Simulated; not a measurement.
# C2OH4, r2SCAN: a self-consistent calculation at fixed positions

Program: an electronic-structure code (development build), plane waves with its own PAW datasets. The system is an isolated atom, molecule or cluster in a periodic box.

## Input

Lengths are in Å, energies in eV and positions fractional. Keys for the starting density, mixing and convergence are left out.

```yaml
crystal:
  lattice:
    - [11.235299, 0.0, 0.0]
    - [0.0, 11.694978, 0.0]
    - [0.0, 0.0, 12.039435]
  atoms:
    - { symbol: C, position: [0.502116222, 0.538267738, 0.443403709], spin: 0.3333 }
    - { symbol: O, position: [0.417843568, 0.581886663, 0.387984443], spin: 0.3333 }
    - { symbol: C, position: [0.472171383, 0.485517226, 0.553991739], spin: 0.3333 }
    - { symbol: H, position: [0.587285208, 0.536519379, 0.414331784] }
    - { symbol: H, position: [0.412714792, 0.418113337, 0.548293942] }
    - { symbol: H, position: [0.553949551, 0.449186734, 0.58740838] }
    - { symbol: H, position: [0.437442287, 0.547022119, 0.612015557] }
kpoints:
  mp_grid: { grid: [1, 1, 1], shift: [0.0, 0.0, 0.0] }
magnetization:
  spin_polarized: true
scf:
  occupations: { method: gaussian, width: 0.0112 }
hamiltonian:
  pseudopotentials: { kind: paw }
  xc: r2scan
basis:
  ecutwfc: 500
total_charge: 1
```

## Result

- Free energy: -1126.6560 eV per cell, -160.9509 eV per atom (its zero depends on the PAW datasets)
- Energy extrapolated to zero smearing: -1126.6560 eV per cell
- Valence electrons: 17
- k-points at the start of the run: 1
- Spin: collinear
- Total spin moment of the cell: about 1.0 μB

Electrons near each atom are the smooth valence density's integral over a sphere (radii in Å: C 1.06, O 0.95, H 0.66). The spheres may overlap, only waves up to 11 Å⁻¹ are summed, and the values aren't ionic charges. The spin moments are the program's own, from other spheres that don't overlap.

| Atom | Electrons | Spin moment, μB |
|---|---|---|
| C 1 | 4.85 | -0.01 |
| O 2 | 5.61 | 0.50 |
| C 3 | 4.71 | 0.03 |
| H 4 | 0.93 | 0.04 |
| H 5 | 0.91 | 0.00 |
| H 6 | 0.86 | 0.01 |
| H 7 | 0.86 | 0.00 |

Long-wave Fourier components of the smooth valence density, as its integral over the cell times exp(-iG·r), in electrons:

| h k l | d, Å | Re | Im |
|---|---|---|---|
| 0 0 1 | 12.039 | -14.3 | -2.82 |
| 0 1 0 | 11.695 | -15.5 | 3.06 |
| 1 0 0 | 11.235 | -15.3 | -3.55 |
| 0 1 1 | 8.389 | 15.4 | 0.04 |
| 0 1 -1 | 8.389 | 10.7 | -4.60 |
| 1 0 1 | 8.214 | 11.7 | 5.11 |
| 1 0 -1 | 8.214 | 14.1 | 0.43 |
| 1 1 0 | 8.102 | 15.2 | 0.41 |
| 1 -1 0 | 8.102 | 12.8 | 5.71 |
| 1 1 1 | 6.722 | -13.8 | -3.12 |
| 1 1 -1 | 6.722 | -11.6 | 2.31 |
| 1 -1 1 | 6.722 | -7.98 | -5.48 |
| 1 -1 -1 | 6.722 | -14.0 | -3.27 |
| 0 0 2 | 6.020 | 7.62 | 3.89 |

This state isn't known to be the ground state.
